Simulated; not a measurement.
# Re8La4, r2SCAN: a self-consistent calculation at fixed positions

Program: an electronic-structure code (development build), plane waves with its own PAW datasets. The cell is a known structure type with other elements put in, then strained and with its atoms displaced. It was generated, and needn't be a real material.

## Input

Lengths are in Å, energies in eV and positions fractional. Keys for the starting density, mixing and convergence are left out.

```yaml
crystal:
  lattice:
    - [5.751219, 0.112381, -0.026254]
    - [-2.778285, 4.823009, -0.074394]
    - [-0.042796, -0.164734, 9.323463]
  atoms:
    - { symbol: Re, position: [0.924659, 0.970093, 0.001689] }
    - { symbol: Re, position: [0.938368, 0.904579, 0.483546] }
    - { symbol: La, position: [0.288615, 0.674418, 0.069583] }
    - { symbol: La, position: [0.61632, 0.316978, 0.571831] }
    - { symbol: La, position: [0.272848, 0.621967, 0.445009] }
    - { symbol: La, position: [0.649668, 0.329094, 0.929525] }
    - { symbol: Re, position: [0.845912, 0.700646, 0.256236] }
    - { symbol: Re, position: [0.130329, 0.804833, 0.754535] }
    - { symbol: Re, position: [0.27024, 0.103045, 0.278694] }
    - { symbol: Re, position: [0.223834, 0.379493, 0.771007] }
    - { symbol: Re, position: [0.762125, 0.125739, 0.249821] }
    - { symbol: Re, position: [0.686849, 0.828524, 0.728695] }
kpoints:
  mp_grid: { grid: [4, 4, 2], shift: [0.5, 0.5, 0.5] }
magnetization:
  spin_polarized: false
scf:
  occupations: { method: fermi_dirac }
  lower_state_search: "off"
hamiltonian:
  pseudopotentials: { kind: paw }
  xc: r2scan
basis:
  ecutwfc: 500
```

## Result

- Free energy: -112100.0148 eV per cell, -9341.6679 eV per atom (its zero depends on the PAW datasets)
- Energy extrapolated to zero smearing: -112099.7983 eV per cell
- Valence electrons: 164
- k-points at the start of the run: 16
- Spin: not polarised

Electrons near each atom are the smooth valence density's integral over a sphere (radii in Å: Re 1.40, La 1.40). The spheres may overlap, only waves up to 11 Å⁻¹ are summed, and the values aren't ionic charges.

| Atom | Electrons |
|---|---|
| Re 1 | 13.50 |
| Re 2 | 13.93 |
| La 3 | 8.33 |
| La 4 | 8.37 |
| La 5 | 8.33 |
| La 6 | 8.33 |
| Re 7 | 14.03 |
| Re 8 | 13.56 |
| Re 9 | 13.77 |
| Re 10 | 13.56 |
| Re 11 | 13.55 |
| Re 12 | 13.65 |

Long-wave Fourier components of the smooth valence density, as its integral over the cell times exp(-iG·r), in electrons:

| h k l | d, Å | Re | Im |
|---|---|---|---|
| 0 0 1 | 9.319 | -2.91 | -0.59 |
| 1 0 0 | 5.038 | 20.7 | 6.78 |
| 0 1 0 | 4.874 | 21.6 | 16.5 |
| 1 -1 0 | 4.868 | 21.9 | -4.15 |
| 0 0 2 | 4.659 | -26.3 | 6.74 |
| 1 0 -1 | 4.480 | -8.63 | 5.42 |
| 1 0 1 | 4.386 | 10.8 | -3.98 |
| 0 1 -1 | 4.383 | 6.82 | 8.85 |
| 1 -1 1 | 4.334 | -12.4 | 9.76 |
| 1 -1 -1 | 4.296 | 5.77 | 3.33 |
| 0 1 1 | 4.258 | -6.80 | -17.1 |
| 1 0 -2 | 3.465 | -3.94 | 0.15 |
| 0 1 -2 | 3.429 | -6.26 | -0.85 |
| 1 -1 2 | 3.384 | 4.86 | 5.78 |

This state isn't known to be the ground state.
